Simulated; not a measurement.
# Si4Ru2Y2, PBE: a self-consistent calculation at fixed positions

Program: an electronic-structure code (development build), plane waves with its own PAW datasets. The cell is a known structure type with other elements put in, then strained and with its atoms displaced. It was generated, and needn't be a real material.

## Input

Lengths are in Å, energies in eV and positions fractional. Keys for the starting density, mixing and convergence are left out.

```yaml
crystal:
  lattice:
    - [3.96035, 0.012471, -0.009314]
    - [1.965005, -4.865245, 0.028893]
    - [0.014926, 0.044199, -6.433281]
  atoms:
    - { symbol: Si, position: [0.356027, 0.290214, 0.948454] }
    - { symbol: Si, position: [0.652696, 0.711903, 0.445314] }
    - { symbol: Si, position: [0.633356, 0.723625, 0.05565] }
    - { symbol: Si, position: [0.351574, 0.295303, 0.552269] }
    - { symbol: Ru, position: [0.786808, 0.433005, 0.751418] }
    - { symbol: Ru, position: [0.22465, 0.573483, 0.247056] }
    - { symbol: "Y", position: [0.086572, 0.851547, 0.755515] }
    - { symbol: "Y", position: [0.918124, 0.144259, 0.249834] }
kpoints:
  mp_grid: { grid: [5, 4, 3], shift: [0.5, 0.0, 0.0] }
magnetization:
  spin_polarized: false
scf:
  occupations: { method: fermi_dirac }
  lower_state_search: "off"
hamiltonian:
  pseudopotentials: { kind: paw }
  xc: pbe
basis:
  ecutwfc: 420
```

## Result

- Free energy: -22002.8315 eV per cell, -2750.3539 eV per atom (its zero depends on the PAW datasets)
- Energy extrapolated to zero smearing: -22002.7766 eV per cell
- Valence electrons: 70
- k-points at the start of the run: 31
- Spin: not polarised

Electrons near each atom are the smooth valence density's integral over a sphere (radii in Å: Si 1.40, Ru 1.40, Y 1.40). The spheres may overlap, only waves up to 11 Å⁻¹ are summed, and the values aren't ionic charges.

| Atom | Electrons |
|---|---|
| Si 1 | 3.81 |
| Si 2 | 3.78 |
| Si 3 | 3.81 |
| Si 4 | 3.77 |
| Ru 5 | 15.76 |
| Ru 6 | 15.80 |
| Y 7 | 9.17 |
| Y 8 | 9.17 |

Long-wave Fourier components of the smooth valence density, as its integral over the cell times exp(-iG·r), in electrons:

| h k l | d, Å | Re | Im |
|---|---|---|---|
| 0 0 1 | 6.433 | 0.72 | -0.12 |
| 0 1 0 | 4.871 | -16.4 | 0.69 |
| 0 1 -1 | 3.909 | -1.51 | 0.67 |
| 0 1 1 | 3.858 | 1.58 | -0.17 |
| 1 0 0 | 3.677 | 11.5 | -0.37 |
| 1 1 0 | 3.661 | 13.3 | -0.23 |
| 0 0 2 | 3.216 | -28.0 | 0.16 |
| 1 0 1 | 3.205 | -13.1 | 0.41 |
| 1 1 -1 | 3.183 | -14.0 | 1.20 |
| 1 1 1 | 3.180 | 14.6 | -0.94 |
| 1 0 -1 | 3.179 | 13.2 | -0.97 |
| 0 1 -2 | 2.701 | 9.77 | -0.73 |
| 0 1 2 | 2.667 | 9.57 | -0.09 |
| 1 -1 0 | 2.519 | -6.41 | 0.23 |

This state isn't known to be the ground state.
